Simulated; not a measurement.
# Ru2AlNb, HSE06 with spin-orbit coupling: a self-consistent calculation at fixed positions

Program: an electronic-structure code (development build), plane waves with its own PAW datasets. The cell matches entry 1523383 of the Crystallography Open Database, at 1.012 times its volume per atom.

## Input

Lengths are in Å, energies in eV and positions fractional. Keys for the starting density, mixing and convergence are left out.

```yaml
crystal:
  lattice:
    - [0.0, 3.079835, 3.079835]
    - [3.079835, 0.0, 3.079835]
    - [3.079835, 3.079835, 0.0]
  atoms:
    - { symbol: Ru, position: [0.25, 0.25, 0.25] }
    - { symbol: Ru, position: [0.75, 0.75, 0.75] }
    - { symbol: Al, position: [0.0, 0.0, 0.0] }
    - { symbol: Nb, position: [0.5, 0.5, 0.5] }
kpoints:
  mp_grid: { grid: [3, 3, 3], shift: [0, 0, 0] }
magnetization:
  noncollinear: true
  spin_orbit: true
scf:
  occupations: { method: fermi_dirac }
hamiltonian:
  pseudopotentials: { kind: paw_fr }
  xc: hse06
basis:
  ecutwfc: 420
```

## Result

The hybrid ran on the mesh above. Its free energy and density were then corrected to a 5×5×5 mesh, by adding the change that a PBE run showed between the two meshes.

- Free energy: -16853.4808 eV per cell, -4213.3702 eV per atom (its zero depends on the PAW datasets)
- Valence electrons: 48
- k-points at the start of the run: 4
- Spin: spinor wavefunctions, with every site's spin moment under 0.01 μB

Electrons near each atom are the smooth valence density's integral over a sphere (radii in Å: Ru 1.40, Al 1.40, Nb 1.40). The spheres may overlap, only waves up to 11 Å⁻¹ are summed, and the values aren't ionic charges.

| Atom | Electrons |
|---|---|
| Ru 1 | 15.40 |
| Ru 2 | 15.40 |
| Al 3 | 2.50 |
| Nb 4 | 11.49 |

Long-wave Fourier components of the smooth valence density, as its integral over the cell times exp(-iG·r), in electrons:

| h k l | d, Å | Re | Im |
|---|---|---|---|
| 0 0 1 | 3.556 | -7.01 | 0.00 |
| 0 1 0 | 3.556 | -7.01 | 0.00 |
| 1 0 0 | 3.556 | -7.01 | 0.00 |
| 1 1 1 | 3.556 | -7.01 | 0.00 |
| 0 1 1 | 3.080 | -12.3 | 0.00 |
| 1 0 1 | 3.080 | -12.3 | 0.00 |
| 1 1 0 | 3.080 | -12.3 | 0.00 |
| 0 1 -1 | 2.178 | 17.3 | 0.00 |
| 1 0 -1 | 2.178 | 17.3 | 0.00 |
| 1 1 2 | 2.178 | 17.3 | 0.00 |
| 1 2 1 | 2.178 | 17.3 | 0.00 |
| 1 -1 0 | 2.178 | 17.3 | 0.00 |
| 2 1 1 | 2.178 | 17.3 | 0.00 |
| 0 1 2 | 1.857 | -3.29 | 0.00 |

This state isn't known to be the ground state.
